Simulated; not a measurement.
# Yb2Cu2Si2, PBE: a self-consistent calculation at fixed positions

Program: an electronic-structure code (development build), plane waves with its own PAW datasets. The cell is strained, with displaced atoms. It was generated, and needn't be a real material.

## Input

Lengths are in Å, energies in eV and positions fractional. Keys for the starting density, mixing and convergence are left out.

```yaml
crystal:
  lattice:
    - [2.139293, 3.685721, 0.0089]
    - [-2.11624, 3.672411, 0.008352]
    - [0.000949, 0.017244, 7.397075]
  atoms:
    - { symbol: Yb, position: [0.031793, 0.99109, 0.997352] }
    - { symbol: Yb, position: [0.940584, 0.041362, 0.482247] }
    - { symbol: Cu, position: [0.366666, 0.264415, 0.261515] }
    - { symbol: Cu, position: [0.683492, 0.634948, 0.737395] }
    - { symbol: Si, position: [0.369724, 0.293091, 0.738513] }
    - { symbol: Si, position: [0.638144, 0.661877, 0.234508] }
kpoints:
  mp_grid: { grid: [5, 5, 3], shift: [0.5, 0.5, 0.0] }
magnetization:
  spin_polarized: false
scf:
  occupations: { method: fermi_dirac }
  lower_state_search: "off"
hamiltonian:
  pseudopotentials: { kind: paw }
  xc: pbe
basis:
  ecutwfc: 420
```

## Result

- Free energy: -42114.4743 eV per cell, -7019.0791 eV per atom (its zero depends on the PAW datasets)
- Energy extrapolated to zero smearing: -42114.3132 eV per cell
- Valence electrons: 94
- k-points at the start of the run: 38
- Spin: not polarised

Electrons near each atom are the smooth valence density's integral over a sphere (radii in Å: Yb 1.40, Cu 1.40, Si 1.40). The spheres may overlap, only waves up to 11 Å⁻¹ are summed, and the values aren't ionic charges.

| Atom | Electrons |
|---|---|
| Yb 1 | 22.03 |
| Yb 2 | 22.08 |
| Cu 3 | 18.74 |
| Cu 4 | 18.64 |
| Si 5 | 3.36 |
| Si 6 | 3.45 |

Long-wave Fourier components of the smooth valence density, as its integral over the cell times exp(-iG·r), in electrons:

| h k l | d, Å | Re | Im |
|---|---|---|---|
| 0 0 1 | 7.397 | -2.53 | -2.10 |
| 0 0 2 | 3.699 | 1.39 | 3.85 |
| 1 0 0 | 3.694 | 15.5 | 5.84 |
| 1 1 0 | 3.679 | 17.4 | -3.53 |
| 0 1 0 | 3.674 | 22.6 | -7.79 |
| 1 0 1 | 3.308 | -20.1 | -7.40 |
| 1 0 -1 | 3.301 | 24.4 | -12.3 |
| 1 1 1 | 3.300 | 23.8 | -2.33 |
| 0 1 1 | 3.293 | -22.9 | -4.06 |
| 1 1 -1 | 3.288 | -21.2 | -6.42 |
| 0 1 -1 | 3.288 | 25.8 | 15.7 |
| 1 0 2 | 2.617 | 45.9 | 3.37 |
| 1 1 2 | 2.614 | 40.9 | 5.35 |
| 1 0 -2 | 2.610 | 41.2 | -3.27 |

This state isn't known to be the ground state.
